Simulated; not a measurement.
# TlHg3, PBE: a self-consistent calculation at fixed positions

Program: an electronic-structure code (development build), plane waves with its own PAW datasets. The cell is a crystal's, with a point defect. It was generated, and needn't be a real material.

## Input

Lengths are in Å, energies in eV and positions fractional. Keys for the starting density, mixing and convergence are left out.

```yaml
crystal:
  lattice:
    - [4.714141, -0.002569, -0.012792]
    - [-0.002569, 4.694775, 0.016794]
    - [-0.012792, 0.016794, 4.628915]
  atoms:
    - { symbol: Tl, position: [0.990608, 0.480363, 0.493173] }
    - { symbol: Hg, position: [0.501776, 0.009631, 0.498023] }
    - { symbol: Hg, position: [0.488845, 0.495932, 0.996967] }
    - { symbol: Hg, position: [0.001558, 0.99548, 0.989262] }
kpoints:
  mp_grid: { grid: [4, 4, 4], shift: [0.5, 0.0, 0.5] }
magnetization:
  spin_polarized: false
scf:
  occupations: { method: cold, width: 0.0284 }
  lower_state_search: "off"
hamiltonian:
  pseudopotentials: { kind: paw }
  xc: pbe
basis:
  ecutwfc: 420
```

## Result

- Free energy: -52884.4801 eV per cell, -13221.1200 eV per atom (its zero depends on the PAW datasets)
- Energy extrapolated to zero smearing: -52884.4797 eV per cell
- Valence electrons: 73
- k-points at the start of the run: 32
- Spin: not polarised

Electrons near each atom are the smooth valence density's integral over a sphere (radii in Å: Tl 1.40, Hg 1.40). The spheres may overlap, only waves up to 11 Å⁻¹ are summed, and the values aren't ionic charges.

| Atom | Electrons |
|---|---|
| Tl 1 | 11.23 |
| Hg 2 | 18.52 |
| Hg 3 | 18.53 |
| Hg 4 | 18.52 |

Long-wave Fourier components of the smooth valence density, as its integral over the cell times exp(-iG·r), in electrons:

| h k l | d, Å | Re | Im |
|---|---|---|---|
| 1 0 0 | 4.714 | -6.51 | -0.54 |
| 0 1 0 | 4.695 | 6.57 | -2.13 |
| 0 0 1 | 4.629 | 6.48 | 0.78 |
| 1 -1 0 | 3.328 | 5.91 | -0.09 |
| 1 1 0 | 3.325 | 6.00 | 1.13 |
| 1 0 -1 | 3.312 | 5.86 | -2.17 |
| 0 1 1 | 3.308 | -6.02 | 2.59 |
| 1 0 1 | 3.294 | 5.94 | -1.17 |
| 0 1 -1 | 3.284 | -5.87 | 0.97 |
| 1 -1 -1 | 2.714 | 40.3 | -1.14 |
| 1 1 1 | 2.702 | 39.9 | 2.96 |
| 1 1 -1 | 2.699 | 40.0 | 0.20 |
| 1 -1 1 | 2.691 | 40.0 | 1.62 |
| 2 0 0 | 2.357 | 34.3 | 1.55 |

This state isn't known to be the ground state.
